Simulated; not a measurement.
# PtI2, r2SCAN: a self-consistent calculation at fixed positions

Program: an electronic-structure code (development build), plane waves with its own PAW datasets. The cell is a known structure type with other elements put in, then strained and with its atoms displaced. It was generated, and needn't be a real material.

## Input

Lengths are in Å, energies in eV and positions fractional. Keys for the starting density, mixing and convergence are left out.

```yaml
crystal:
  lattice:
    - [1.950049, 3.35491, 0.095426]
    - [-1.976152, 3.36998, -0.002381]
    - [0.164245, 0.090211, 6.658068]
  atoms:
    - { symbol: Pt, position: [0.005538, 0.037345, 0.983944] }
    - { symbol: I, position: [0.32825, 0.353877, 0.261626] }
    - { symbol: I, position: [0.738277, 0.613809, 0.738669] }
kpoints:
  mp_grid: { grid: [5, 5, 3], shift: [0.0, 0.0, 0.0] }
magnetization:
  spin_polarized: false
scf:
  occupations: { method: fermi_dirac }
  lower_state_search: "off"
hamiltonian:
  pseudopotentials: { kind: paw }
  xc: r2scan
basis:
  ecutwfc: 500
```

## Result

- Free energy: -27592.3258 eV per cell, -9197.4419 eV per atom (its zero depends on the PAW datasets)
- Energy extrapolated to zero smearing: -27592.2729 eV per cell
- Valence electrons: 52
- k-points at the start of the run: 38
- Spin: not polarised

Electrons near each atom are the smooth valence density's integral over a sphere (radii in Å: Pt 1.40, I 1.40). The spheres may overlap, only waves up to 11 Å⁻¹ are summed, and the values aren't ionic charges.

| Atom | Electrons |
|---|---|
| Pt 1 | 16.86 |
| I 2 | 15.03 |
| I 3 | 15.09 |

Long-wave Fourier components of the smooth valence density, as its integral over the cell times exp(-iG·r), in electrons:

| h k l | d, Å | Re | Im |
|---|---|---|---|
| 0 0 1 | 6.650 | 13.9 | 1.60 |
| 0 1 0 | 3.401 | -3.42 | -4.36 |
| 1 0 0 | 3.375 | 5.94 | 0.85 |
| 1 1 0 | 3.361 | 0.37 | -1.98 |
| 0 0 2 | 3.325 | -10.0 | 2.45 |
| 1 0 1 | 3.081 | -7.76 | 4.79 |
| 0 1 -1 | 3.064 | 26.3 | -2.07 |
| 1 1 1 | 3.034 | 28.9 | -3.79 |
| 0 1 1 | 2.993 | -2.79 | -2.84 |
| 1 1 -1 | 2.967 | -6.27 | -2.19 |
| 1 0 -1 | 2.943 | 29.5 | -5.44 |
| 1 0 2 | 2.439 | 15.2 | 0.06 |
| 0 1 -2 | 2.413 | 17.0 | -2.77 |
| 1 1 2 | 2.397 | 14.5 | -1.25 |

This state isn't known to be the ground state.
